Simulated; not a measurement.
# Pt2Ga, PBE: a self-consistent calculation at fixed positions

Program: an electronic-structure code (development build), plane waves with its own PAW datasets. The cell is a crystal's, with a point defect. It was generated, and needn't be a real material.

## Input

Lengths are in Å, energies in eV and positions fractional. Keys for the starting density, mixing and convergence are left out.

```yaml
crystal:
  lattice:
    - [1.973316, 3.380122, -0.030794]
    - [-2.038516, 3.417765, 0.067041]
    - [-0.11823, 0.02529, 4.69855]
  atoms:
    - { symbol: Pt, position: [0.291386, 0.349289, 0.290326] }
    - { symbol: Pt, position: [0.739888, 0.645473, 0.736684] }
    - { symbol: Ga, position: [0.003871, 0.026391, 0.475629] }
kpoints:
  mp_grid: { grid: [5, 5, 4], shift: [0.0, 0.5, 0.0] }
magnetization:
  spin_polarized: false
scf:
  occupations: { method: fermi_dirac }
  lower_state_search: "off"
hamiltonian:
  pseudopotentials: { kind: paw }
  xc: pbe
basis:
  ecutwfc: 420
```

## Result

- Free energy: -28828.3944 eV per cell, -9609.4648 eV per atom (its zero depends on the PAW datasets)
- Energy extrapolated to zero smearing: -28828.3763 eV per cell
- Valence electrons: 49
- k-points at the start of the run: 51
- Spin: not polarised

Electrons near each atom are the smooth valence density's integral over a sphere (radii in Å: Pt 1.40, Ga 1.40). The spheres may overlap, only waves up to 11 Å⁻¹ are summed, and the values aren't ionic charges.

| Atom | Electrons |
|---|---|
| Pt 1 | 16.94 |
| Pt 2 | 16.76 |
| Ga 3 | 12.49 |

Long-wave Fourier components of the smooth valence density, as its integral over the cell times exp(-iG·r), in electrons:

| h k l | d, Å | Re | Im |
|---|---|---|---|
| 0 0 1 | 4.694 | -15.7 | -1.23 |
| 0 1 0 | 3.481 | -5.02 | -1.87 |
| 1 0 0 | 3.424 | 5.84 | 0.13 |
| 1 1 0 | 3.398 | -7.28 | -0.46 |
| 0 1 1 | 2.862 | -23.0 | 1.07 |
| 1 0 -1 | 2.817 | 11.8 | 1.27 |
| 1 1 1 | 2.766 | 7.65 | -2.39 |
| 1 1 -1 | 2.740 | -19.6 | 2.83 |
| 0 1 -1 | 2.734 | 9.42 | 4.51 |
| 1 0 1 | 2.719 | -26.6 | 2.25 |
| 0 0 2 | 2.347 | -7.77 | 4.98 |
| 1 -1 0 | 2.004 | 18.2 | -0.33 |
| 0 1 2 | 1.991 | 17.4 | -0.63 |
| 1 2 0 | 1.988 | 18.9 | -3.21 |

This state isn't known to be the ground state.
